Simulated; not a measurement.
# OIH, PBE: a self-consistent calculation at fixed positions

Program: an electronic-structure code (development build), plane waves with its own PAW datasets. The system is an isolated atom, molecule or cluster in a periodic box.

## Input

Lengths are in Å, energies in eV and positions fractional. Keys for the starting density, mixing and convergence are left out.

```yaml
crystal:
  lattice:
    - [8.628454, 0.0, 0.0]
    - [0.0, 8.953178, 0.0]
    - [0.0, 0.0, 7.718407]
  atoms:
    - { symbol: O, position: [0.591714269, 0.524080781, 0.456425091] }
    - { symbol: I, position: [0.408285731, 0.393477565, 0.457108836] }
    - { symbol: H, position: [0.57027539, 0.606522435, 0.543574909] }
kpoints:
  mp_grid: { grid: [1, 1, 1], shift: [0.0, 0.0, 0.0] }
magnetization:
  spin_polarized: false
scf:
  occupations: { method: fermi_dirac }
  lower_state_search: "off"
hamiltonian:
  pseudopotentials: { kind: paw }
  xc: pbe
basis:
  ecutwfc: 420
```

## Result

- Free energy: -8094.4510 eV per cell, -2698.1503 eV per atom (its zero depends on the PAW datasets)
- Energy extrapolated to zero smearing: -8094.4510 eV per cell
- Valence electrons: 24
- k-points at the start of the run: 1
- Spin: not polarised

Electrons near each atom are the smooth valence density's integral over a sphere (radii in Å: O 0.95, I 1.40, H 0.66). The spheres may overlap, only waves up to 11 Å⁻¹ are summed, and the values aren't ionic charges.

| Atom | Electrons |
|---|---|
| O 1 | 5.75 |
| I 2 | 15.13 |
| H 3 | 0.93 |

Long-wave Fourier components of the smooth valence density, as its integral over the cell times exp(-iG·r), in electrons:

| h k l | d, Å | Re | Im |
|---|---|---|---|
| 0 1 0 | 8.953 | -18.9 | -8.45 |
| 1 0 0 | 8.629 | -18.9 | -4.99 |
| 0 0 1 | 7.718 | -21.2 | -5.53 |
| 1 1 0 | 6.213 | 9.31 | 9.62 |
| 1 -1 0 | 6.213 | 20.5 | -3.61 |
| 0 1 1 | 5.846 | 14.7 | 11.8 |
| 0 1 -1 | 5.846 | 19.0 | 2.98 |
| 1 0 1 | 5.753 | 15.5 | 8.61 |
| 1 0 -1 | 5.753 | 18.1 | -0.09 |
| 1 1 1 | 4.840 | -5.84 | -10.5 |
| 1 1 -1 | 4.840 | -10.9 | -6.19 |
| 1 -1 1 | 4.840 | -19.2 | -1.49 |
| 1 -1 -1 | 4.840 | -17.3 | 8.01 |
| 0 2 0 | 4.477 | 8.33 | 10.5 |

This state isn't known to be the ground state.
